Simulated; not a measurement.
# Pt2O2I2, r2SCAN: a self-consistent calculation at fixed positions

Program: an electronic-structure code (development build), plane waves with its own PAW datasets. The cell is a known structure type with other elements put in, then strained and with its atoms displaced. It was generated, and needn't be a real material.

## Input

Lengths are in Å, energies in eV and positions fractional. Keys for the starting density, mixing and convergence are left out.

```yaml
crystal:
  lattice:
    - [3.812062, 0.014134, 0.010163]
    - [0.014134, 3.817905, 0.004576]
    - [0.02338, 0.010528, 8.710883]
  atoms:
    - { symbol: Pt, position: [0.965762, 0.486239, 0.117745] }
    - { symbol: Pt, position: [0.500114, 0.99413, 0.876482] }
    - { symbol: O, position: [0.002532, 0.978658, 0.999923] }
    - { symbol: O, position: [0.415084, 0.476654, 0.010803] }
    - { symbol: I, position: [0.970073, 0.482788, 0.681186] }
    - { symbol: I, position: [0.513035, 0.969743, 0.323304] }
kpoints:
  mp_grid: { grid: [5, 5, 2], shift: [0.5, 0.0, 0.5] }
magnetization:
  spin_polarized: false
scf:
  occupations: { method: gaussian, width: 0.0262 }
  lower_state_search: "off"
hamiltonian:
  pseudopotentials: { kind: paw }
  xc: r2scan
basis:
  ecutwfc: 500
```

## Result

- Free energy: -41259.3429 eV per cell, -6876.5571 eV per atom (its zero depends on the PAW datasets)
- Energy extrapolated to zero smearing: -41259.3420 eV per cell
- Valence electrons: 82
- k-points at the start of the run: 25
- Spin: not polarised

Electrons near each atom are the smooth valence density's integral over a sphere (radii in Å: Pt 1.40, O 0.95, I 1.40). The spheres may overlap, only waves up to 11 Å⁻¹ are summed, and the values aren't ionic charges.

| Atom | Electrons |
|---|---|
| Pt 1 | 16.87 |
| Pt 2 | 16.67 |
| O 3 | 5.55 |
| O 4 | 5.58 |
| I 5 | 14.98 |
| I 6 | 14.99 |

Long-wave Fourier components of the smooth valence density, as its integral over the cell times exp(-iG·r), in electrons:

| h k l | d, Å | Re | Im |
|---|---|---|---|
| 0 0 1 | 8.711 | 22.3 | 0.24 |
| 0 0 2 | 4.355 | -4.45 | -0.12 |
| 0 1 0 | 3.818 | -0.07 | 0.28 |
| 1 0 0 | 3.812 | 0.18 | 3.43 |
| 0 1 1 | 3.500 | 1.50 | -4.17 |
| 1 0 1 | 3.499 | 1.56 | 2.09 |
| 0 1 -1 | 3.494 | -2.46 | 2.27 |
| 1 0 -1 | 3.485 | 0.63 | -5.83 |
| 0 0 3 | 2.904 | 13.9 | -2.35 |
| 1 0 2 | 2.876 | 3.63 | -38.4 |
| 0 1 2 | 2.874 | -3.82 | 35.5 |
| 0 1 -2 | 2.868 | 3.38 | -36.5 |
| 1 0 -2 | 2.861 | -1.62 | 31.1 |
| 1 1 0 | 2.708 | -29.9 | -3.86 |

This state isn't known to be the ground state.
